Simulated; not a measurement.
# Ag2Ga2S4, BLYP: a self-consistent calculation at fixed positions

Program: an electronic-structure code (development build), plane waves with its own PAW datasets. The cell matches entry 1509348 of the Crystallography Open Database, at 1.021 times its volume per atom.

## Input

Lengths are in Å, energies in eV and positions fractional. Keys for the starting density, mixing and convergence are left out.

```yaml
crystal:
  lattice:
    - [0.0, 5.782128, 0.0]
    - [5.782128, 0.0, 0.0]
    - [2.891064, 2.891064, -5.164951]
  atoms:
    - { symbol: Ag, position: [0.0, 0.0, 0.0] }
    - { symbol: Ag, position: [0.75, 0.25, 0.5] }
    - { symbol: Ga, position: [0.5, 0.5, 0.0] }
    - { symbol: Ga, position: [0.25, 0.75, 0.5] }
    - { symbol: S, position: [0.375, 0.405, 0.75] }
    - { symbol: S, position: [0.595, 0.125, 0.25] }
    - { symbol: S, position: [0.875, 0.845, 0.75] }
    - { symbol: S, position: [0.155, 0.625, 0.25] }
kpoints:
  mp_grid: { grid: [4, 4, 4], shift: [0.0, 0.0, 0.5] }
magnetization:
  spin_polarized: false
scf:
  occupations: { method: fermi_dirac }
  lower_state_search: "off"
hamiltonian:
  pseudopotentials: { kind: paw }
  xc: blyp
basis:
  ecutwfc: 420
```

## Result

- Free energy: -26427.8911 eV per cell, -3303.4864 eV per atom (its zero depends on the PAW datasets)
- Energy extrapolated to zero smearing: -26427.8910 eV per cell
- Valence electrons: 88
- k-points at the start of the run: 11
- Spin: not polarised

Electrons near each atom are the smooth valence density's integral over a sphere (radii in Å: Ag 1.40, Ga 1.40, S 1.32). The spheres may overlap, only waves up to 11 Å⁻¹ are summed, and the values aren't ionic charges.

| Atom | Electrons |
|---|---|
| Ag 1 | 18.10 |
| Ag 2 | 18.10 |
| Ga 3 | 12.22 |
| Ga 4 | 12.22 |
| S 5 | 5.43 |
| S 6 | 5.43 |
| S 7 | 5.43 |
| S 8 | 5.43 |

Long-wave Fourier components of the smooth valence density, as its integral over the cell times exp(-iG·r), in electrons:

| h k l | d, Å | Re | Im |
|---|---|---|---|
| 0 1 0 | 5.045 | 3.98 | -3.98 |
| 0 1 1 | 5.045 | 3.98 | 3.98 |
| 1 0 0 | 5.045 | 3.98 | 3.98 |
| 1 0 1 | 5.045 | 3.98 | -3.98 |
| 1 1 0 | 3.206 | 45.1 | 11.6 |
| 1 1 2 | 3.206 | 45.1 | -11.6 |
| 1 -1 1 | 3.206 | 45.1 | 11.6 |
| 1 -1 -1 | 3.206 | 45.1 | -11.6 |
| 0 1 2 | 2.958 | 4.33 | -4.33 |
| 0 1 -1 | 2.958 | 4.33 | 4.33 |
| 1 0 2 | 2.958 | 4.33 | 4.33 |
| 1 0 -1 | 2.958 | 4.33 | -4.33 |
| 0 2 1 | 2.891 | 32.8 | 0.00 |
| 2 0 1 | 2.891 | 32.8 | 0.00 |

This state isn't known to be the ground state.
